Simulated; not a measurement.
# Sb2EuNi2, a composed functional: a self-consistent calculation at fixed positions

Program: an electronic-structure code (development build), plane waves with its own PAW datasets. The cell is a known structure type with other elements put in, at an estimated volume. It was generated, and needn't be a real material.

## Input

Lengths are in Å, energies in eV and positions fractional. Keys for the starting density, mixing and convergence are left out.

```yaml
crystal:
  lattice:
    - [0.0, 4.329189, 0.0]
    - [4.329189, 0.0, 0.0]
    - [2.164595, 2.164595, -4.991923]
  atoms:
    - { symbol: Sb, position: [0.375, 0.375, 0.25] }
    - { symbol: Sb, position: [0.625, 0.625, 0.75] }
    - { symbol: Eu, position: [0.0, 0.0, 0.0] }
    - { symbol: Ni, position: [0.75, 0.25, 0.5] }
    - { symbol: Ni, position: [0.25, 0.75, 0.5] }
kpoints:
  mp_grid: { grid: [5, 5, 4], shift: [0.5, 0.5, 0.0] }
magnetization:
  spin_polarized: false
scf:
  occupations: { method: fermi_dirac }
  lower_state_search: "off"
hamiltonian:
  pseudopotentials: { kind: paw }
  xc: { exchange: { slater: 0.88, pbe: 0.12 }, correlation: pbe }
basis:
  ecutwfc: 420
```

## Result

- Free energy: -32637.4863 eV per cell, -6527.4973 eV per atom (its zero depends on the PAW datasets)
- Energy extrapolated to zero smearing: -32637.0423 eV per cell
- Valence electrons: 83
- k-points at the start of the run: 33
- Spin: not polarised

Electrons near each atom are the smooth valence density's integral over a sphere (radii in Å: Sb 1.40, Eu 1.40, Ni 1.38). The spheres may overlap, only waves up to 11 Å⁻¹ are summed, and the values aren't ionic charges.

| Atom | Electrons |
|---|---|
| Sb 1 | 13.53 |
| Sb 2 | 13.53 |
| Eu 3 | 14.78 |
| Ni 4 | 17.83 |
| Ni 5 | 17.83 |

Long-wave Fourier components of the smooth valence density, as the integral over the cell of the density times exp(-iG·r), in electrons:

| h k l | d, Å | Re | Im |
|---|---|---|---|
| 0 0 1 | 4.992 | -18.9 | 0.00 |
| 0 1 0 | 3.972 | -3.38 | 0.00 |
| 1 0 0 | 3.972 | -3.38 | 0.00 |
| 0 1 1 | 3.972 | -3.38 | 0.00 |
| 1 0 1 | 3.972 | -3.38 | 0.00 |
| 1 1 1 | 3.061 | 0.19 | 0.00 |
| 1 -1 0 | 3.061 | 0.19 | 0.00 |
| 0 1 2 | 2.639 | 19.6 | 0.00 |
| 0 1 -1 | 2.639 | 19.6 | 0.00 |
| 1 0 2 | 2.639 | 19.6 | 0.00 |
| 1 0 -1 | 2.639 | 19.6 | 0.00 |
| 1 1 2 | 2.610 | 33.6 | 0.00 |
| 1 -1 1 | 2.610 | 33.6 | 0.00 |
| 1 -1 -1 | 2.610 | 33.6 | 0.00 |

This state isn't known to be the ground state. Spin polarisation was switched off, and a magnetic state may lie much lower.
